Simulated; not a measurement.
# Ni2Ta2N2, r2SCAN +U with spin-orbit coupling: a self-consistent calculation at fixed positions

Program: an electronic-structure code (development build), plane waves with its own PAW datasets. The cell is a known structure type with other elements put in, at an estimated volume. It was generated, and needn't be a real material.

## Input

Lengths are in Å, energies in eV and positions fractional. Keys for the starting density, mixing and convergence are left out.

```yaml
crystal:
  lattice:
    - [2.988651, 0.0, 0.0]
    - [0.0, 2.988651, 0.0]
    - [0.0, 0.0, 7.566204]
  atoms:
    - { symbol: Ni, position: [0.0, 0.5, 0.9], spin: 2, spin_axis: [1.0, 0.0, 0.0] }
    - { symbol: Ni, position: [0.5, 0.0, 0.1], spin: 2, spin_axis: [1.0, 0.0, 0.0] }
    - { symbol: Ta, position: [0.0, 0.5, 0.335] }
    - { symbol: Ta, position: [0.5, 0.0, 0.665] }
    - { symbol: "N", position: [0.0, 0.5, 0.617] }
    - { symbol: "N", position: [0.5, 0.0, 0.383] }
kpoints:
  mp_grid: { grid: [6, 6, 3], shift: [0.5, 0.5, 0.0] }
magnetization:
  noncollinear: true
  spin_orbit: true
scf:
  occupations: { method: fermi_dirac }
hamiltonian:
  pseudopotentials: { kind: paw_fr }
  xc: r2scan
  hubbard:
    projectors: all-electron-ortho-atomic
    sites: [{ species: Ni, l: d, u_eff: 6.03 }]
basis:
  ecutwfc: 500
```

## Result

- Free energy: -32297.7843 eV per cell, -5382.9641 eV per atom (its zero depends on the PAW datasets)
- Energy extrapolated to zero smearing: -32297.7364 eV per cell
- Valence electrons: 72
- k-points at the start of the run: 18
- Spin: spinor wavefunctions
- Total spin moment of the cell: about (1.9, 0.0, 0.0) μB

Electrons near each atom are the smooth valence density's integral over a sphere (radii in Å: Ni 1.38, Ta 1.40, N 1.02). The spheres may overlap, only waves up to 11 Å⁻¹ are summed, and the values aren't ionic charges. The spin moments are the program's own, under a smooth weight round each atom that overlaps its neighbours', so an atom can show some of a neighbour's spin and they needn't add up to the total.

| Atom | Electrons | Spin moment (x, y, z), μB |
|---|---|---|
| Ni 1 | 17.73 | 0.93, 0.00, 0.00 |
| Ni 2 | 17.73 | 0.93, 0.00, 0.00 |
| Ta 3 | 11.63 | 0.01, 0.00, 0.00 |
| Ta 4 | 11.63 | 0.01, 0.00, 0.00 |
| N 5 | 5.22 | 0.02, 0.00, 0.00 |
| N 6 | 5.22 | 0.02, 0.00, 0.00 |

Eigenvalues of the Hubbard occupation matrices (spin and orbital together):

- Ni 1 3d: 0.09 0.93 0.95 0.96 0.96 0.96 0.96 0.96 0.98 0.99
- Ni 2 3d: 0.09 0.93 0.95 0.96 0.96 0.96 0.96 0.96 0.98 0.99

Long-wave Fourier components of the smooth valence density, as its integral over the cell times exp(-iG·r), in electrons:

| h k l | d, Å | Re | Im |
|---|---|---|---|
| 0 0 1 | 7.566 | 9.14 | 0.00 |
| 0 0 2 | 3.783 | 2.13 | 0.00 |
| 0 1 1 | 2.780 | 0.00 | -9.44 |
| 0 1 -1 | 2.780 | 0.00 | 9.44 |
| 1 0 1 | 2.780 | 0.00 | 9.44 |
| 1 0 -1 | 2.780 | 0.00 | -9.44 |
| 0 0 3 | 2.522 | 6.15 | 0.00 |
| 0 1 2 | 2.345 | 0.00 | -25.4 |
| 0 1 -2 | 2.345 | 0.00 | 25.4 |
| 1 0 2 | 2.345 | 0.00 | 25.4 |
| 1 0 -2 | 2.345 | 0.00 | -25.4 |
| 1 1 0 | 2.113 | -34.0 | 0.00 |
| 1 -1 0 | 2.113 | -34.0 | 0.00 |
| 1 1 1 | 2.035 | -10.2 | 0.00 |

This state isn't known to be the ground state.
